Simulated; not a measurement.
# Te4K4Mn2, PBE: a self-consistent calculation at fixed positions

Program: an electronic-structure code (development build), plane waves with its own PAW datasets. The cell is a slab in vacuum. It was generated, and needn't be a real material.

## Input

Lengths are in Å, energies in eV and positions fractional. Keys for the starting density, mixing and convergence are left out.

```yaml
crystal:
  lattice:
    - [10.12657, 0.0, 0.0]
    - [0.62838, 8.674859, 0.0]
    - [0.0, 0.0, 13.979273]
  atoms:
    - { symbol: Te, position: [0.488785, 0.648536, 0.119571] }
    - { symbol: Te, position: [0.80875, 0.113068, 0.07648] }
    - { symbol: Te, position: [0.248135, 0.088311, 0.095891] }
    - { symbol: Te, position: [0.028992, 0.679672, 0.074122] }
    - { symbol: K, position: [0.529875, 0.021362, 0.224287] }
    - { symbol: K, position: [0.23532, 0.418735, 0.250676] }
    - { symbol: K, position: [0.807522, 0.460342, 0.177956] }
    - { symbol: K, position: [0.961581, 0.977582, 0.269183] }
    - { symbol: Mn, position: [0.025182, 0.962256, 0.025272] }
    - { symbol: Mn, position: [0.259942, 0.797324, 0.170097] }
kpoints:
  mp_grid: { grid: [2, 2, 1], shift: [0.5, 0.0, 0.0] }
magnetization:
  spin_polarized: false
scf:
  occupations: { method: fermi_dirac }
  lower_state_search: "off"
hamiltonian:
  pseudopotentials: { kind: paw }
  xc: pbe
basis:
  ecutwfc: 420
```

## Result

- Free energy: -41866.5550 eV per cell, -4186.6555 eV per atom (its zero depends on the PAW datasets)
- Energy extrapolated to zero smearing: -41866.2111 eV per cell
- Valence electrons: 130
- k-points at the start of the run: 2
- Spin: not polarised

Electrons near each atom are the smooth valence density's integral over a sphere (radii in Å: Te 1.40, K 1.40, Mn 1.40). The spheres may overlap, only waves up to 11 Å⁻¹ are summed, and the values aren't ionic charges.

| Atom | Electrons |
|---|---|
| Te 1 | 14.04 |
| Te 2 | 14.12 |
| Te 3 | 14.07 |
| Te 4 | 14.08 |
| K 5 | 7.81 |
| K 6 | 7.80 |
| K 7 | 7.82 |
| K 8 | 7.82 |
| Mn 9 | 14.15 |
| Mn 10 | 14.02 |

Long-wave Fourier components of the smooth valence density, as its integral over the cell times exp(-iG·r), in electrons:

| h k l | d, Å | Re | Im |
|---|---|---|---|
| 0 0 1 | 13.979 | 78.2 | -82.2 |
| 1 0 0 | 10.100 | 22.2 | -18.6 |
| 0 1 0 | 8.675 | 27.8 | 19.2 |
| 1 0 1 | 8.187 | 4.84 | -12.3 |
| 1 0 -1 | 8.187 | 34.1 | -4.98 |
| 0 1 1 | 7.371 | 32.6 | 3.07 |
| 0 1 -1 | 7.371 | 8.39 | 24.9 |
| 0 0 2 | 6.990 | 1.12 | -74.2 |
| 1 1 0 | 6.829 | 32.4 | -2.48 |
| 1 -1 0 | 6.358 | 0.12 | -4.51 |
| 1 1 1 | 6.136 | 20.9 | -18.6 |
| 1 1 -1 | 6.136 | 29.9 | 10.6 |
| 1 -1 1 | 5.787 | 3.50 | -1.87 |
| 1 -1 -1 | 5.787 | 1.02 | -15.3 |

This state isn't known to be the ground state.
